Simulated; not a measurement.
# YF6Pd, PBE with spin-orbit coupling: a self-consistent calculation at fixed positions

Program: an electronic-structure code (development build), plane waves with its own PAW datasets. The cell is a known structure type with other elements put in, then strained and with its atoms displaced. It was generated, and needn't be a real material.

## Input

Lengths are in Å, energies in eV and positions fractional. Keys for the starting density, mixing and convergence are left out.

```yaml
crystal:
  lattice:
    - [2.625924, 4.466966, -0.00889]
    - [-2.565927, 4.432327, 0.010578]
    - [-2.604169, 1.466805, 4.817033]
  atoms:
    - { symbol: "Y", position: [0.493535, 0.005466, 0.501036] }
    - { symbol: F, position: [0.243573, 0.847961, 0.798978] }
    - { symbol: F, position: [0.90115, 0.46316, 0.78701] }
    - { symbol: F, position: [0.631242, 0.117255, 0.785855] }
    - { symbol: F, position: [0.749077, 0.148398, 0.211144] }
    - { symbol: F, position: [0.094611, 0.549657, 0.207297] }
    - { symbol: F, position: [0.370177, 0.872716, 0.214153] }
    - { symbol: Pd, position: [0.995049, 0.002277, 0.00265], spin: 1, spin_axis: [-0.45937, 0.25874, 0.84972] }
kpoints:
  mp_grid: { grid: [4, 5, 4], shift: [0.0, 0.5, 0.0] }
magnetization:
  noncollinear: true
  spin_orbit: true
scf:
  occupations: { method: gaussian, width: 0.0929 }
hamiltonian:
  pseudopotentials: { kind: paw_fr }
  xc: pbe
basis:
  ecutwfc: 420
```

## Result

- Free energy: -15676.9622 eV per cell, -1959.6203 eV per atom (its zero depends on the PAW datasets)
- Energy extrapolated to zero smearing: -15676.9547 eV per cell
- Valence electrons: 71
- k-points at the start of the run: 80
- Spin: spinor wavefunctions
- Total spin moment of the cell: about (0.2, 0.4, 0.9) μB

Electrons near each atom are the smooth valence density's integral over a sphere (radii in Å: Y 1.40, F 0.96, Pd 1.40). The spheres may overlap, only waves up to 11 Å⁻¹ are summed, and the values aren't ionic charges. The spin moments are the program's own, under a smooth weight round each atom that overlaps its neighbours', so an atom can show some of a neighbour's spin and they needn't add up to the total.

| Atom | Electrons | Spin moment (x, y, z), μB |
|---|---|---|
| Y 1 | 8.93 | 0.01, 0.01, 0.03 |
| F 2 | 6.78 | 0.02, 0.03, 0.07 |
| F 3 | 6.78 | 0.01, 0.02, 0.05 |
| F 4 | 6.79 | 0.03, 0.05, 0.11 |
| F 5 | 6.78 | 0.02, 0.03, 0.07 |
| F 6 | 6.80 | 0.02, 0.03, 0.06 |
| F 7 | 6.77 | 0.03, 0.05, 0.12 |
| Pd 8 | 18.70 | 0.15, 0.25, 0.55 |

Long-wave Fourier components of the smooth valence density, as its integral over the cell times exp(-iG·r), in electrons:

| h k l | d, Å | Re | Im |
|---|---|---|---|
| 0 0 1 | 4.807 | 16.6 | -0.24 |
| 1 0 0 | 4.297 | 8.79 | 0.34 |
| 0 1 1 | 4.267 | 9.92 | 0.33 |
| 1 1 0 | 4.251 | 9.37 | 0.76 |
| 1 0 -1 | 3.835 | 24.2 | 0.22 |
| 1 1 1 | 3.787 | 24.3 | -0.37 |
| 0 1 0 | 3.781 | 23.8 | 0.42 |
| 0 1 2 | 2.812 | 12.5 | -0.41 |
| 1 0 1 | 2.808 | 13.0 | 0.16 |
| 1 1 -1 | 2.800 | 13.0 | 0.90 |
| 1 -1 -1 | 2.596 | -0.68 | 0.51 |
| 2 1 0 | 2.591 | 0.69 | 0.21 |
| 1 2 1 | 2.561 | 0.75 | -0.23 |
| 1 0 -2 | 2.437 | 4.92 | 0.01 |

This state isn't known to be the ground state.
